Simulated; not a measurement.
# Ni2S2Tl, BLYP +U with spin-orbit coupling: a self-consistent calculation at fixed positions

Program: an electronic-structure code (development build), plane waves with its own PAW datasets. The cell is strained, with displaced atoms. It was generated, and needn't be a real material.

## Input

Lengths are in Å, energies in eV and positions fractional. Keys for the starting density, mixing and convergence are left out.

```yaml
crystal:
  lattice:
    - [-0.040028, 3.793868, 0.017061]
    - [3.817096, -0.040028, 0.001963]
    - [1.885229, 1.848193, -6.354683]
  atoms:
    - { symbol: Ni, position: [0.738172, 0.24303, 0.499122], spin: 2, spin_axis: [0.27397, 0.26858, -0.92348] }
    - { symbol: Ni, position: [0.242083, 0.767754, 0.497593], spin: 2, spin_axis: [0.27397, 0.26858, -0.92348] }
    - { symbol: S, position: [0.374813, 0.357106, 0.288377] }
    - { symbol: S, position: [0.633155, 0.636523, 0.714017] }
    - { symbol: Tl, position: [0.983896, 0.984659, 0.002795] }
kpoints:
  mp_grid: { grid: [5, 5, 3], shift: [0.5, 0.5, 0.0] }
magnetization:
  noncollinear: true
  spin_orbit: true
scf:
  occupations: { method: fermi_dirac }
hamiltonian:
  pseudopotentials: { kind: paw_fr }
  xc: blyp
  hubbard:
    projectors: all-electron-ortho-atomic
    sites: [{ species: Ni, l: d, u_eff: 1.58 }]
basis:
  ecutwfc: 420
```

## Result

- Free energy: -25018.5146 eV per cell, -5003.7029 eV per atom (its zero depends on the PAW datasets)
- Energy extrapolated to zero smearing: -25018.4293 eV per cell
- Valence electrons: 61
- k-points at the start of the run: 75
- Spin: spinor wavefunctions
- Total spin moment of the cell: about (-0.1, 0.2, -1.6) μB

Electrons near each atom are the smooth valence density's integral over a sphere (radii in Å: Ni 1.38, S 1.32, Tl 1.40). The spheres may overlap, only waves up to 11 Å⁻¹ are summed, and the values aren't ionic charges. The spin moments are the program's own, under a smooth weight round each atom that overlaps its neighbours', so an atom can show some of a neighbour's spin and they needn't add up to the total.

| Atom | Electrons | Spin moment (x, y, z), μB |
|---|---|---|
| Ni 1 | 17.79 | -0.06, 0.07, -0.57 |
| Ni 2 | 17.77 | -0.06, 0.07, -0.58 |
| S 3 | 5.43 | -0.01, 0.02, -0.14 |
| S 4 | 5.38 | -0.01, 0.02, -0.14 |
| Tl 5 | 11.23 | 0.00, 0.00, -0.01 |

Eigenvalues of the Hubbard occupation matrices (spin and orbital together):

- Ni 1 3d: 0.75 0.78 0.83 0.87 0.91 0.92 0.93 0.95 0.97 0.97
- Ni 2 3d: 0.76 0.78 0.82 0.87 0.91 0.92 0.93 0.95 0.97 0.97

Long-wave Fourier components of the smooth valence density, as its integral over the cell times exp(-iG·r), in electrons:

| h k l | d, Å | Re | Im |
|---|---|---|---|
| 0 0 1 | 6.364 | -24.8 | -0.52 |
| 0 1 0 | 3.657 | 6.11 | 0.63 |
| 0 1 1 | 3.655 | 1.92 | 0.65 |
| 1 0 0 | 3.644 | 3.08 | 0.92 |
| 1 0 1 | 3.626 | 4.67 | 0.82 |
| 0 0 2 | 3.182 | 30.2 | 0.40 |
| 1 0 -1 | 2.841 | 11.0 | 0.72 |
| 0 1 -1 | 2.839 | 8.49 | 0.95 |
| 0 1 2 | 2.836 | 12.6 | 0.39 |
| 1 0 2 | 2.815 | 10.7 | 0.24 |
| 1 -1 0 | 2.719 | -15.2 | -2.66 |
| 1 1 1 | 2.663 | -15.4 | 0.03 |
| 1 -1 -1 | 2.506 | 29.6 | 2.27 |
| 1 -1 1 | 2.495 | 29.0 | 2.61 |

This state isn't known to be the ground state.
